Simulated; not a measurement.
# Sb2Mn2Cr, a composed functional: a self-consistent calculation at fixed positions

Program: an electronic-structure code (development build), plane waves with its own PAW datasets. The cell is a known structure type with other elements put in, then strained and with its atoms displaced. It was generated, and needn't be a real material.

## Input

Lengths are in Å, energies in eV and positions fractional. Keys for the starting density, mixing and convergence are left out.

```yaml
crystal:
  lattice:
    - [4.462728, -0.007467, -0.00081]
    - [-2.23783, 3.827122, -0.025345]
    - [-0.001358, -0.049838, 7.28271]
  atoms:
    - { symbol: Sb, position: [0.320351, 0.69041, 0.273653] }
    - { symbol: Sb, position: [0.644115, 0.28444, 0.731293] }
    - { symbol: Mn, position: [0.337288, 0.68187, 0.630217], spin: 4.5 }
    - { symbol: Mn, position: [0.675277, 0.379588, 0.379876], spin: -4.5 }
    - { symbol: Cr, position: [0.977675, 0.066854, 0.998211], spin: 3.0 }
kpoints:
  mp_grid: { grid: [3, 3, 2], shift: [0, 0, 0] }
magnetization:
  spin_polarized: true
scf:
  occupations: { method: fermi_dirac }
hamiltonian:
  pseudopotentials: { kind: paw }
  xc:
    exchange: hjs_pbesol
    correlation: pbesol
    exx: { coeff: 0.225, omega: 0.295 }
basis:
  ecutwfc: 420
```

## Result

The hybrid ran on the mesh above. Its free energy and density were then corrected to a 5×5×3 mesh, by adding the change that a PBEsol run showed between the two meshes.

- Free energy: -23966.6719 eV per cell, -4793.3344 eV per atom (its zero depends on the PAW datasets)
- Valence electrons: 74
- k-points at the start of the run: 10
- Spin: collinear
- Total spin moment of the cell: about 4.3 μB

Electrons near each atom are the smooth valence density's integral over a sphere (radii in Å: Sb 1.40, Mn 1.40, Cr 1.40). The spheres may overlap, only waves up to 11 Å⁻¹ are summed, and the values aren't ionic charges. The spin moments are the program's own, from other spheres that don't overlap.

| Atom | Electrons | Spin moment, μB |
|---|---|---|
| Sb 1 | 13.32 | 0.00 |
| Sb 2 | 13.38 | -0.08 |
| Mn 3 | 14.20 | 3.98 |
| Mn 4 | 14.14 | -4.11 |
| Cr 5 | 12.73 | 4.18 |

Long-wave Fourier components of the smooth valence density, as its integral over the cell times exp(-iG·r), in electrons:

| h k l | d, Å | Re | Im |
|---|---|---|---|
| 0 0 1 | 7.282 | -10.3 | 0.81 |
| 1 -1 0 | 3.860 | -14.9 | 3.76 |
| 1 0 0 | 3.849 | -11.9 | 0.71 |
| 0 1 0 | 3.823 | -9.71 | -2.28 |
| 0 0 2 | 3.641 | -9.36 | 0.87 |
| 1 -1 1 | 3.420 | 17.5 | 4.87 |
| 1 0 -1 | 3.413 | 21.8 | 3.65 |
| 0 1 -1 | 3.404 | 12.9 | -9.50 |
| 1 -1 -1 | 3.401 | 16.2 | 8.53 |
| 1 0 1 | 3.393 | 16.0 | -1.43 |
| 0 1 1 | 3.366 | 24.9 | -1.96 |
| 1 -1 2 | 2.657 | 31.3 | 6.39 |
| 0 1 -2 | 2.655 | 0.90 | -0.79 |
| 1 0 -2 | 2.655 | 29.6 | 1.99 |

This state isn't known to be the ground state.
